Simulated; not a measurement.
# Yb2Au2Sb2, PBE +U: a self-consistent calculation at fixed positions

Program: an electronic-structure code (development build), plane waves with its own PAW datasets. The cell matches entry 1510287 of the Crystallography Open Database, at 0.971 times its volume per atom.

## Input

Lengths are in Å, energies in eV and positions fractional. Keys for the starting density, mixing and convergence are left out.

```yaml
crystal:
  lattice:
    - [4.40806729, 0.0, 0.0]
    - [-2.20403364, 3.81750311, 0.0]
    - [0.0, 0.0, 7.91610466]
  atoms:
    - { symbol: Yb, position: [0.0, 0.0, 0.25], spin: 1.0 }
    - { symbol: Yb, position: [0.0, 0.0, 0.75], spin: 1.0 }
    - { symbol: Au, position: [0.3333, 0.6667, 0.044], spin: 0.0 }
    - { symbol: Au, position: [0.6666, 0.3333, 0.544], spin: 0.0 }
    - { symbol: Sb, position: [0.3333, 0.6667, 0.48], spin: 0.0 }
    - { symbol: Sb, position: [0.6666, 0.3333, 0.98], spin: 0.0 }
kpoints:
  mp_grid: { grid: [5, 5, 3], shift: [0.0, 0.0, 0.5] }
magnetization:
  spin_polarized: true
scf:
  occupations: { method: gaussian, width: 0.0297 }
hamiltonian:
  pseudopotentials: { kind: paw }
  xc: pbe
  hubbard: { projectors: atomic, sites: [{ species: Yb, l: f, u_eff: 7.48 }] }
basis:
  ecutwfc: 420
```

## Result

- Free energy: -66860.7040 eV per cell, -11143.4507 eV per atom (its zero depends on the PAW datasets)
- Energy extrapolated to zero smearing: -66860.7028 eV per cell
- Valence electrons: 116
- k-points at the start of the run: 24
- Spin: collinear, with every site's spin moment under 0.01 μB

Electrons near each atom are the smooth valence density's integral over a sphere (radii in Å: Yb 1.40, Au 1.40, Sb 1.40). The spheres may overlap, only waves up to 11 Å⁻¹ are summed, and the values aren't ionic charges.

| Atom | Electrons |
|---|---|
| Yb 1 | 22.20 |
| Yb 2 | 22.20 |
| Au 3 | 18.12 |
| Au 4 | 18.12 |
| Sb 5 | 13.44 |
| Sb 6 | 13.44 |

Long-wave Fourier components of the smooth valence density, as its integral over the cell times exp(-iG·r), in electrons:

| h k l | d, Å | Re | Im |
|---|---|---|---|
| 0 0 2 | 3.958 | 7.21 | -9.60 |
| 0 1 0 | 3.817 | 12.7 | 0.00 |
| 1 0 0 | 3.817 | 12.7 | -0.01 |
| 1 -1 0 | 3.817 | 12.7 | -0.01 |
| 0 1 1 | 3.438 | 8.37 | 4.75 |
| 0 1 -1 | 3.438 | -8.37 | 4.75 |
| 1 0 1 | 3.438 | -8.36 | -4.75 |
| 1 0 -1 | 3.438 | 8.37 | -4.75 |
| 1 -1 1 | 3.438 | 8.36 | 4.75 |
| 1 -1 -1 | 3.438 | -8.37 | 4.75 |
| 0 1 2 | 2.748 | -48.5 | 3.55 |
| 0 1 -2 | 2.748 | -48.5 | -3.55 |
| 1 0 2 | 2.748 | -48.5 | 3.55 |
| 1 0 -2 | 2.748 | -48.5 | -3.56 |

This state isn't known to be the ground state.
